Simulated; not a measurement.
# Bi2O4ILa, a composed functional: a self-consistent calculation at fixed positions

Program: an electronic-structure code (development build), plane waves with its own PAW datasets. The cell is a known structure type with other elements put in, at an estimated volume. It was generated, and needn't be a real material.

## Input

Lengths are in Å, energies in eV and positions fractional. Keys for the starting density, mixing and convergence are left out.

```yaml
crystal:
  lattice:
    - [3.957104, 0.0, 0.0]
    - [0.0, 3.957104, 0.0]
    - [0.0, 0.0, 9.641817]
  atoms:
    - { symbol: Bi, position: [0.5, 0.5, 0.7386] }
    - { symbol: Bi, position: [0.5, 0.5, 0.2614] }
    - { symbol: O, position: [0.5, 0.0, 0.855] }
    - { symbol: O, position: [0.0, 0.5, 0.855] }
    - { symbol: O, position: [0.5, 0.0, 0.145] }
    - { symbol: O, position: [0.0, 0.5, 0.145] }
    - { symbol: I, position: [0.0, 0.0, 0.5] }
    - { symbol: La, position: [0.0, 0.0, 0.0] }
kpoints:
  mp_grid: { grid: [5, 5, 2], shift: [0.5, 0.5, 0.0] }
magnetization:
  spin_polarized: false
scf:
  occupations: { method: fermi_dirac }
  lower_state_search: "off"
hamiltonian:
  pseudopotentials: { kind: paw }
  xc: { exchange: r2scan, correlation: pbesol }
basis:
  ecutwfc: 500
```

## Result

- Free energy: -40950.2214 eV per cell, -5118.7777 eV per atom (its zero depends on the PAW datasets)
- Energy extrapolated to zero smearing: -40950.2214 eV per cell
- Valence electrons: 82
- k-points at the start of the run: 12
- Spin: not polarised

Electrons near each atom are the smooth valence density's integral over a sphere (radii in Å: Bi 1.40, O 0.95, I 1.40, La 1.40). The spheres may overlap, only waves up to 11 Å⁻¹ are summed, and the values aren't ionic charges.

| Atom | Electrons |
|---|---|
| Bi 1 | 12.62 |
| Bi 2 | 12.62 |
| O 3 | 5.74 |
| O 4 | 5.74 |
| O 5 | 5.74 |
| O 6 | 5.74 |
| I 7 | 15.15 |
| La 8 | 8.34 |

Long-wave Fourier components of the smooth valence density, as its integral over the cell times exp(-iG·r), in electrons:

| h k l | d, Å | Re | Im |
|---|---|---|---|
| 0 0 1 | 9.642 | 6.17 | 0.00 |
| 0 0 2 | 4.821 | -6.75 | 0.00 |
| 0 1 0 | 3.957 | -1.34 | 0.00 |
| 1 0 0 | 3.957 | -1.34 | 0.00 |
| 0 1 1 | 3.661 | -4.87 | 0.00 |
| 0 1 -1 | 3.661 | -4.87 | 0.00 |
| 1 0 1 | 3.661 | -4.87 | 0.00 |
| 1 0 -1 | 3.661 | -4.87 | 0.00 |
| 0 0 3 | 3.214 | -20.0 | 0.00 |
| 0 1 2 | 3.059 | 30.3 | 0.00 |
| 0 1 -2 | 3.059 | 30.3 | 0.00 |
| 1 0 2 | 3.059 | 30.3 | 0.00 |
| 1 0 -2 | 3.059 | 30.3 | 0.00 |
| 1 1 0 | 2.798 | 10.1 | 0.00 |

This state isn't known to be the ground state.
